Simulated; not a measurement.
# CrCa7O8, PBE +U: a self-consistent calculation at fixed positions

Program: an electronic-structure code (development build), plane waves with its own PAW datasets. The cell is a crystal's, with a point defect. It was generated, and needn't be a real material.

## Input

Lengths are in Å, energies in eV and positions fractional. Keys for the starting density, mixing and convergence are left out.

```yaml
crystal:
  lattice:
    - [0.0, 4.81909497, 4.81909497]
    - [4.81909497, 0.0, 4.81909497]
    - [4.81909497, 4.81909497, 0.0]
  atoms:
    - { symbol: Cr, position: [0.0, 0.0, 0.0], spin: 3.0 }
    - { symbol: Ca, position: [0.0, 0.0, 0.5] }
    - { symbol: Ca, position: [0.0, 0.5, 0.0] }
    - { symbol: Ca, position: [0.0, 0.5, 0.5] }
    - { symbol: Ca, position: [0.5, 0.0, 0.0] }
    - { symbol: Ca, position: [0.5, 0.0, 0.5] }
    - { symbol: Ca, position: [0.5, 0.5, 0.0] }
    - { symbol: Ca, position: [0.5, 0.5, 0.5] }
    - { symbol: O, position: [0.25, 0.25, 0.25] }
    - { symbol: O, position: [0.25, 0.25, 0.75] }
    - { symbol: O, position: [0.25, 0.75, 0.25] }
    - { symbol: O, position: [0.25, 0.75, 0.75] }
    - { symbol: O, position: [0.75, 0.25, 0.25] }
    - { symbol: O, position: [0.75, 0.25, 0.75] }
    - { symbol: O, position: [0.75, 0.75, 0.25] }
    - { symbol: O, position: [0.75, 0.75, 0.75] }
kpoints:
  mp_grid: { grid: [3, 3, 3], shift: [0.0, 0.0, 0.0] }
magnetization:
  spin_polarized: true
scf:
  occupations: { method: fermi_dirac, width: 0.0381 }
hamiltonian:
  pseudopotentials: { kind: paw }
  xc: pbe
  hubbard:
    projectors: all-electron-ortho-atomic
    sites: [{ species: Cr, l: d, u_eff: 6.83 }]
basis:
  ecutwfc: 420
total_charge: 1
```

## Result

- Free energy: -20664.5917 eV per cell, -1291.5370 eV per atom (its zero depends on the PAW datasets)
- Energy extrapolated to zero smearing: -20664.5917 eV per cell
- Valence electrons: 131
- k-points at the start of the run: 14 (the crystal's symmetry wasn't imposed)
- Spin: collinear
- Total spin moment of the cell: about 3.0 μB

Electrons near each atom are the smooth valence density's integral over a sphere (radii in Å: Cr 1.40, Ca 1.40, O 0.95). The spheres may overlap, only waves up to 11 Å⁻¹ are summed, and the values aren't ionic charges. The spin moments are the program's own, from other spheres that don't overlap.

| Atom | Electrons | Spin moment, μB |
|---|---|---|
| Cr 1 | 12.56 | 3.35 |
| Ca 2 | 8.62 | 0.00 |
| Ca 3 | 8.62 | 0.00 |
| Ca 4 | 8.62 | 0.00 |
| Ca 5 | 8.62 | 0.00 |
| Ca 6 | 8.62 | 0.00 |
| Ca 7 | 8.62 | 0.00 |
| Ca 8 | 8.58 | -0.02 |
| O 9 | 5.65 | 0.00 |
| O 10 | 5.61 | -0.14 |
| O 11 | 5.61 | -0.14 |
| O 12 | 5.61 | -0.15 |
| O 13 | 5.61 | -0.15 |
| O 14 | 5.61 | -0.14 |
| O 15 | 5.61 | -0.14 |
| O 16 | 5.65 | 0.00 |

Eigenvalues of the Hubbard occupation matrices (spin up; spin down):

- Cr 1 3d: 0.51 0.54 0.99 0.99 0.99; 0.03 0.03 0.03 0.08 0.09

Long-wave Fourier components of the smooth valence density, as its integral over the cell times exp(-iG·r), in electrons:

| h k l | d, Å | Re | Im |
|---|---|---|---|
| 0 0 1 | 5.565 | 3.95 | 0.00 |
| 0 1 0 | 5.565 | 3.95 | 0.00 |
| 1 0 0 | 5.565 | 3.95 | 0.00 |
| 1 1 1 | 5.565 | 3.95 | 0.00 |
| 0 1 1 | 4.819 | 3.64 | 0.00 |
| 1 0 1 | 4.819 | 3.64 | 0.00 |
| 1 1 0 | 4.819 | 3.64 | 0.00 |
| 0 1 -1 | 3.408 | 3.69 | 0.00 |
| 1 0 -1 | 3.408 | 3.69 | 0.00 |
| 1 1 2 | 3.408 | 3.69 | 0.00 |
| 1 2 1 | 3.408 | 3.69 | 0.00 |
| 1 -1 0 | 3.408 | 3.69 | 0.00 |
| 2 1 1 | 3.408 | 3.69 | 0.00 |
| 0 1 2 | 2.906 | 3.53 | 0.00 |

This state isn't known to be the ground state.
